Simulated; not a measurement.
# Tl2F2In2Sb2, r2SCAN: a self-consistent calculation at fixed positions

Program: an electronic-structure code (development build), plane waves with its own PAW datasets. The cell is disordered. It was generated, and needn't be a real material.

## Input

Lengths are in Å, energies in eV and positions fractional. Keys for the starting density, mixing and convergence are left out.

```yaml
crystal:
  lattice:
    - [5.803877, 1.298759, 0.041854]
    - [-0.735622, 5.310339, 0.477499]
    - [-0.466139, 0.717523, 7.136822]
  atoms:
    - { symbol: Tl, position: [0.858091, 0.834964, 0.963352] }
    - { symbol: Tl, position: [0.627463, 0.570839, 0.363327] }
    - { symbol: F, position: [0.312675, 0.82008, 0.93782] }
    - { symbol: F, position: [0.150252, 0.18903, 0.875005] }
    - { symbol: In, position: [0.153612, 0.341651, 0.239055] }
    - { symbol: In, position: [0.478076, 0.022312, 0.603319] }
    - { symbol: Sb, position: [0.096596, 0.614537, 0.610285] }
    - { symbol: Sb, position: [0.541214, 0.376535, 0.922012] }
kpoints:
  mp_grid: { grid: [3, 4, 3], shift: [0.0, 0.5, 0.0] }
magnetization:
  spin_polarized: false
scf:
  occupations: { method: fermi_dirac }
  lower_state_search: "off"
hamiltonian:
  pseudopotentials: { kind: paw }
  xc: r2scan
basis:
  ecutwfc: 500
```

## Result

- Free energy: -48755.7294 eV per cell, -6094.4662 eV per atom (its zero depends on the PAW datasets)
- Energy extrapolated to zero smearing: -48755.6615 eV per cell
- Valence electrons: 96
- k-points at the start of the run: 18
- Spin: not polarised

Electrons near each atom are the smooth valence density's integral over a sphere (radii in Å: Tl 1.40, F 0.96, In 1.40, Sb 1.40). The spheres may overlap, only waves up to 11 Å⁻¹ are summed, and the values aren't ionic charges.

| Atom | Electrons |
|---|---|
| Tl 1 | 11.18 |
| Tl 2 | 11.21 |
| F 3 | 6.64 |
| F 4 | 6.64 |
| In 5 | 11.25 |
| In 6 | 11.26 |
| Sb 7 | 12.86 |
| Sb 8 | 12.81 |

Long-wave Fourier components of the smooth valence density, as its integral over the cell times exp(-iG·r), in electrons:

| h k l | d, Å | Re | Im |
|---|---|---|---|
| 0 0 1 | 7.040 | 7.82 | 11.6 |
| 1 0 0 | 5.919 | -5.81 | -9.97 |
| 0 1 0 | 5.256 | -12.0 | 2.35 |
| 0 1 1 | 4.682 | 0.59 | 6.42 |
| 1 0 -1 | 4.651 | -3.20 | 4.51 |
| 1 0 1 | 4.419 | 6.46 | -0.74 |
| 1 1 0 | 4.122 | -11.3 | 5.75 |
| 0 1 -1 | 3.860 | 10.2 | -16.7 |
| 1 -1 0 | 3.764 | 5.86 | -7.30 |
| 1 1 1 | 3.759 | 1.56 | 4.58 |
| 1 -1 -1 | 3.591 | 9.11 | 11.5 |
| 0 0 2 | 3.520 | 11.5 | 10.6 |
| 1 1 -1 | 3.384 | 22.9 | -1.35 |
| 0 1 2 | 3.238 | 12.7 | 6.07 |

This state isn't known to be the ground state.
